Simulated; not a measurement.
# Sn4Rh4, PBEsol: a self-consistent calculation at fixed positions

Program: an electronic-structure code (development build), plane waves with its own PAW datasets. The cell is a known structure type with other elements put in, then strained and with its atoms displaced. It was generated, and needn't be a real material.

## Input

Lengths are in Å, energies in eV and positions fractional. Keys for the starting density, mixing and convergence are left out.

```yaml
crystal:
  lattice:
    - [6.09667, -0.019577, 0.146738]
    - [-0.011976, 3.944981, 0.043308]
    - [0.14232, 0.068664, 6.238346]
  atoms:
    - { symbol: Sn, position: [0.605697, 0.227864, 0.222556] }
    - { symbol: Sn, position: [0.925077, 0.218551, 0.688263] }
    - { symbol: Sn, position: [0.099337, 0.742665, 0.330232] }
    - { symbol: Sn, position: [0.420365, 0.741419, 0.816966] }
    - { symbol: Rh, position: [0.168479, 0.164277, 0.01212] }
    - { symbol: Rh, position: [0.324383, 0.258032, 0.531014] }
    - { symbol: Rh, position: [0.697888, 0.673996, 0.46281] }
    - { symbol: Rh, position: [0.849252, 0.771899, 0.014588] }
kpoints:
  mp_grid: { grid: [3, 5, 3], shift: [0.0, 0.5, 0.5] }
magnetization:
  spin_polarized: false
scf:
  occupations: { method: fermi_dirac }
  lower_state_search: "off"
hamiltonian:
  pseudopotentials: { kind: paw }
  xc: pbesol
basis:
  ecutwfc: 420
```

## Result

- Free energy: -49155.9886 eV per cell, -6144.4986 eV per atom (its zero depends on the PAW datasets)
- Energy extrapolated to zero smearing: -49155.8994 eV per cell
- Valence electrons: 124
- k-points at the start of the run: 23
- Spin: not polarised

Electrons near each atom are the smooth valence density's integral over a sphere (radii in Å: Sn 1.40, Rh 1.40). The spheres may overlap, only waves up to 11 Å⁻¹ are summed, and the values aren't ionic charges.

| Atom | Electrons |
|---|---|
| Sn 1 | 12.51 |
| Sn 2 | 12.41 |
| Sn 3 | 12.49 |
| Sn 4 | 12.32 |
| Rh 5 | 16.41 |
| Rh 6 | 16.43 |
| Rh 7 | 16.50 |
| Rh 8 | 16.39 |

Long-wave Fourier components of the smooth valence density, as the integral over the cell of the density times exp(-iG·r), in electrons:

| h k l | d, Å | Re | Im |
|---|---|---|---|
| 0 0 1 | 6.232 | -2.81 | -3.40 |
| 1 0 0 | 6.092 | 4.99 | -0.02 |
| 1 0 1 | 4.462 | 18.7 | -1.69 |
| 1 0 -1 | 4.257 | 5.21 | -0.74 |
| 0 1 0 | 3.944 | 4.14 | 0.54 |
| 0 1 1 | 3.367 | 17.2 | 4.90 |
| 1 -1 0 | 3.321 | 26.0 | -8.81 |
| 1 1 0 | 3.300 | -12.8 | -4.10 |
| 0 1 -1 | 3.300 | 8.87 | 3.13 |
| 0 0 2 | 3.116 | 18.0 | 1.78 |
| 2 0 0 | 3.046 | -10.4 | 0.92 |
| 1 1 1 | 2.971 | 23.8 | -0.38 |
| 1 -1 1 | 2.940 | -23.7 | 5.32 |
| 1 -1 -1 | 2.923 | 25.5 | 0.01 |

This state isn't known to be the ground state.
